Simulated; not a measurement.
# Mg2Fe4N8MoCl6K2, r2SCAN: a self-consistent calculation at fixed positions

Program: an electronic-structure code (development build), plane waves with its own PAW datasets. The cell is a stack of two films. It was generated, and needn't be a real material.

## Input

Lengths are in Å, energies in eV and positions fractional. Keys for the starting density, mixing and convergence are left out.

```yaml
crystal:
  lattice:
    - [6.660798, 0.003235, -0.02509]
    - [3.327597, -5.794816, 0.003336]
    - [-0.044552, -0.032562, 11.857643]
  atoms:
    - { symbol: Mg, position: [0.360965, 0.507801, 0.084937] }
    - { symbol: Mg, position: [0.726873, 0.84945, 0.194517] }
    - { symbol: Fe, position: [0.233871, 0.314881, 0.304759], spin: 4.0 }
    - { symbol: Fe, position: [0.068024, 0.16425, 0.135834], spin: 4.0 }
    - { symbol: Fe, position: [0.729061, 0.338484, 0.317544], spin: 4.0 }
    - { symbol: Fe, position: [0.208088, 0.851083, 0.320091], spin: 4.0 }
    - { symbol: "N", position: [0.888727, 0.008864, 0.22679] }
    - { symbol: "N", position: [0.397295, 0.498742, 0.236253] }
    - { symbol: "N", position: [0.39886, 0.994141, 0.229112] }
    - { symbol: "N", position: [0.218286, 0.83407, 0.042167] }
    - { symbol: "N", position: [0.730991, 0.85424, 0.037966] }
    - { symbol: "N", position: [0.229045, 0.321929, 0.051552] }
    - { symbol: "N", position: [0.880827, 0.509217, 0.224752] }
    - { symbol: "N", position: [0.714169, 0.334536, 0.038969] }
    - { symbol: Mo, position: [0.946269, 0.092252, 0.674111], spin: 2.0 }
    - { symbol: Cl, position: [0.253014, 0.926308, 0.81541] }
    - { symbol: Cl, position: [0.78786, 0.423268, 0.810093] }
    - { symbol: Cl, position: [0.636163, 0.248979, 0.551168] }
    - { symbol: Cl, position: [0.108898, 0.755716, 0.531405] }
    - { symbol: Cl, position: [0.110538, 0.232988, 0.54278] }
    - { symbol: Cl, position: [0.786093, 0.922086, 0.798459] }
    - { symbol: K, position: [0.277294, 0.42793, 0.805706] }
    - { symbol: K, position: [0.625366, 0.746056, 0.538859] }
kpoints:
  mp_grid: { grid: [3, 3, 2], shift: [0.0, 0.5, 0.5] }
magnetization:
  spin_polarized: true
scf:
  occupations: { method: fermi_dirac }
hamiltonian:
  pseudopotentials: { kind: paw }
  xc: r2scan
total_charge: -2
basis:
  ecutwfc: 500
```

## Result

- Free energy: -39412.2638 eV per cell, -1713.5767 eV per atom (its zero depends on the PAW datasets)
- Energy extrapolated to zero smearing: -39412.1719 eV per cell
- Valence electrons: 200
- k-points at the start of the run: 9
- Spin: collinear
- Total spin moment of the cell: about -3.9 μB

Electrons near each atom are the smooth valence density's integral over a sphere (radii in Å: Mg 1.40, Fe 1.40, N 1.02, Mo 1.40, Cl 1.28, K 1.40). The spheres may overlap, only waves up to 11 Å⁻¹ are summed, and the values aren't ionic charges. The spin moments are the program's own, from other spheres that don't overlap.

| Atom | Electrons | Spin moment, μB |
|---|---|---|
| Mg 1 | 10.29 | 0.00 |
| Mg 2 | 10.25 | -0.01 |
| Fe 3 | 15.18 | 3.25 |
| Fe 4 | 15.37 | 2.94 |
| Fe 5 | 15.10 | -3.39 |
| Fe 6 | 15.06 | -3.39 |
| N 7 | 4.74 | -0.49 |
| N 8 | 4.78 | -0.16 |
| N 9 | 4.72 | -0.11 |
| N 10 | 4.41 | -1.40 |
| N 11 | 4.32 | -1.66 |
| N 12 | 4.55 | 0.85 |
| N 13 | 4.65 | -0.17 |
| N 14 | 4.34 | -1.61 |
| Mo 15 | 12.64 | 1.82 |
| Cl 16 | 6.28 | 0.01 |
| Cl 17 | 6.24 | -0.01 |
| Cl 18 | 6.36 | 0.02 |
| Cl 19 | 6.26 | -0.01 |
| Cl 20 | 6.33 | 0.04 |
| Cl 21 | 6.28 | 0.02 |
| K 22 | 7.81 | 0.00 |
| K 23 | 7.81 | 0.01 |

Long-wave Fourier components of the smooth valence density, as its integral over the cell times exp(-iG·r), in electrons:

| h k l | d, Å | Re | Im |
|---|---|---|---|
| 0 0 1 | 11.857 | 1.54 | -47.4 |
| 0 0 2 | 5.929 | -40.5 | -16.1 |
| 0 1 0 | 5.796 | 8.75 | -24.2 |
| 1 0 0 | 5.778 | 21.1 | -12.9 |
| 1 1 0 | 5.773 | 24.6 | -12.8 |
| 0 1 1 | 5.219 | -12.9 | 5.69 |
| 1 0 -1 | 5.213 | 12.7 | -8.23 |
| 1 1 -1 | 5.198 | 1.06 | 2.28 |
| 0 1 -1 | 5.196 | 4.71 | -6.14 |
| 1 1 1 | 5.183 | -15.3 | 6.29 |
| 1 0 1 | 5.175 | -17.5 | -3.94 |
| 1 0 -2 | 4.157 | -18.8 | 12.2 |
| 0 1 2 | 4.156 | -11.3 | -1.69 |
| 1 1 -2 | 4.144 | -0.77 | 2.01 |

This state isn't known to be the ground state.
